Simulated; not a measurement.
# PtCoF6, RPBE: a self-consistent calculation at fixed positions

Program: an electronic-structure code (development build), plane waves with its own PAW datasets. The cell is disordered. It was generated, and needn't be a real material.

## Input

Lengths are in Å, energies in eV and positions fractional. Keys for the starting density, mixing and convergence are left out.

```yaml
crystal:
  lattice:
    - [4.486619, -0.077703, -0.782767]
    - [-0.785808, 4.764063, -0.169504]
    - [0.163099, 0.328791, 4.878233]
  atoms:
    - { symbol: Pt, position: [0.216698, 0.372899, 0.063215] }
    - { symbol: Co, position: [0.631474, 0.590285, 0.6126] }
    - { symbol: F, position: [0.770015, 0.60831, 0.130674] }
    - { symbol: F, position: [0.710764, 0.206884, 0.287481] }
    - { symbol: F, position: [0.563363, 0.92131, 0.994606] }
    - { symbol: F, position: [0.026074, 0.925091, 0.330768] }
    - { symbol: F, position: [0.258304, 0.010597, 0.695008] }
    - { symbol: F, position: [0.823085, 0.110011, 0.679751] }
kpoints:
  mp_grid: { grid: [4, 4, 4], shift: [0.0, 0.0, 0.5] }
magnetization:
  spin_polarized: false
scf:
  occupations: { method: fermi_dirac }
  lower_state_search: "off"
hamiltonian:
  pseudopotentials: { kind: paw }
  xc: rpbe
basis:
  ecutwfc: 420
```

## Result

- Free energy: -22509.0034 eV per cell, -2813.6254 eV per atom (its zero depends on the PAW datasets)
- Energy extrapolated to zero smearing: -22508.6672 eV per cell
- Valence electrons: 77
- k-points at the start of the run: 32
- Spin: not polarised

Electrons near each atom are the smooth valence density's integral over a sphere (radii in Å: Pt 1.40, Co 1.39, F 0.96). The spheres may overlap, only waves up to 11 Å⁻¹ are summed, and the values aren't ionic charges.

| Atom | Electrons |
|---|---|
| Pt 1 | 16.26 |
| Co 2 | 15.50 |
| F 3 | 6.53 |
| F 4 | 6.50 |
| F 5 | 6.48 |
| F 6 | 6.49 |
| F 7 | 6.46 |
| F 8 | 6.52 |

Long-wave Fourier components of the smooth valence density, as the integral over the cell of the density times exp(-iG·r), in electrons:

| h k l | d, Å | Re | Im |
|---|---|---|---|
| 0 0 1 | 4.844 | 3.39 | -0.47 |
| 0 1 0 | 4.760 | -3.09 | -3.16 |
| 1 0 0 | 4.446 | -4.75 | 9.84 |
| 1 -1 0 | 3.563 | 16.7 | 2.94 |
| 1 0 -1 | 3.525 | 2.45 | -4.29 |
| 0 1 1 | 3.399 | -8.66 | -3.44 |
| 0 1 -1 | 3.392 | 0.82 | -9.12 |
| 1 0 1 | 3.072 | -0.48 | -20.8 |
| 1 -1 -1 | 3.037 | -5.03 | 9.23 |
| 1 1 0 | 3.005 | -1.96 | -9.53 |
| 1 -1 1 | 2.729 | -5.81 | 15.6 |
| 1 1 -1 | 2.665 | -35.0 | 7.96 |
| 1 1 1 | 2.455 | -7.38 | 11.4 |
| 0 0 2 | 2.422 | -1.29 | -21.8 |

This state isn't known to be the ground state. Spin polarisation was switched off, and a magnetic state may lie much lower.
